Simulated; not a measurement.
# O8Ta2In2F, PBE: a self-consistent calculation at fixed positions

Program: an electronic-structure code (development build), plane waves with its own PAW datasets. The cell is a crystal's, with a point defect. It was generated, and needn't be a real material.

## Input

Lengths are in Å, energies in eV and positions fractional. Keys for the starting density, mixing and convergence are left out.

```yaml
crystal:
  lattice:
    - [5.081292, -0.046653, -0.108242]
    - [-0.055779, 5.961709, 0.045361]
    - [-0.250458, 0.041733, 5.609622]
  atoms:
    - { symbol: O, position: [0.244105, 0.117929, 0.592522] }
    - { symbol: O, position: [0.77965, 0.123929, 0.888335] }
    - { symbol: O, position: [0.759374, 0.859119, 0.415827] }
    - { symbol: O, position: [0.262436, 0.885776, 0.123075] }
    - { symbol: O, position: [0.301906, 0.400964, 0.044406] }
    - { symbol: O, position: [0.685481, 0.40248, 0.431325] }
    - { symbol: O, position: [0.699328, 0.596498, 0.941954] }
    - { symbol: O, position: [0.309124, 0.582715, 0.60036] }
    - { symbol: Ta, position: [0.49242, 0.688726, 0.250861] }
    - { symbol: Ta, position: [0.491025, 0.301477, 0.741679] }
    - { symbol: In, position: [0.031314, 0.165735, 0.242179] }
    - { symbol: In, position: [0.952431, 0.826422, 0.726596] }
    - { symbol: F, position: [0.527217, 0.835817, 0.799665] }
kpoints:
  mp_grid: { grid: [4, 3, 3], shift: [0.0, 0.0, 0.0] }
magnetization:
  spin_polarized: false
scf:
  occupations: { method: fermi_dirac }
  lower_state_search: "off"
hamiltonian:
  pseudopotentials: { kind: paw }
  xc: pbe
basis:
  ecutwfc: 420
```

## Result

- Free energy: -36408.1117 eV per cell, -2800.6240 eV per atom (its zero depends on the PAW datasets)
- Energy extrapolated to zero smearing: -36408.0422 eV per cell
- Valence electrons: 107
- k-points at the start of the run: 19
- Spin: not polarised

Electrons near each atom are the smooth valence density's integral over a sphere (radii in Å: O 0.95, Ta 1.40, In 1.40, F 0.96). The spheres may overlap, only waves up to 11 Å⁻¹ are summed, and the values aren't ionic charges.

| Atom | Electrons |
|---|---|
| O 1 | 5.77 |
| O 2 | 5.69 |
| O 3 | 5.80 |
| O 4 | 5.79 |
| O 5 | 5.64 |
| O 6 | 5.62 |
| O 7 | 5.57 |
| O 8 | 5.62 |
| Ta 9 | 11.69 |
| Ta 10 | 11.67 |
| In 11 | 11.23 |
| In 12 | 11.45 |
| F 13 | 6.68 |

Long-wave Fourier components of the smooth valence density, as its integral over the cell times exp(-iG·r), in electrons:

| h k l | d, Å | Re | Im |
|---|---|---|---|
| 0 1 0 | 5.960 | 3.83 | 5.39 |
| 0 0 1 | 5.603 | 0.10 | 7.49 |
| 1 0 0 | 5.071 | -12.3 | 0.95 |
| 0 1 1 | 4.112 | -1.35 | 1.87 |
| 0 1 -1 | 4.054 | 1.07 | -1.95 |
| 1 -1 0 | 3.897 | 23.3 | 6.11 |
| 1 0 -1 | 3.889 | 3.08 | 4.74 |
| 1 1 0 | 3.829 | 11.5 | -4.78 |
| 1 0 1 | 3.643 | -6.55 | -5.97 |
| 1 -1 -1 | 3.292 | -18.3 | 5.23 |
| 1 1 -1 | 3.223 | 24.7 | 1.27 |
| 1 -1 1 | 3.113 | 10.9 | 3.80 |
| 1 1 1 | 3.103 | -23.7 | -8.05 |
| 0 2 0 | 2.980 | -13.2 | 4.27 |

This state isn't known to be the ground state.
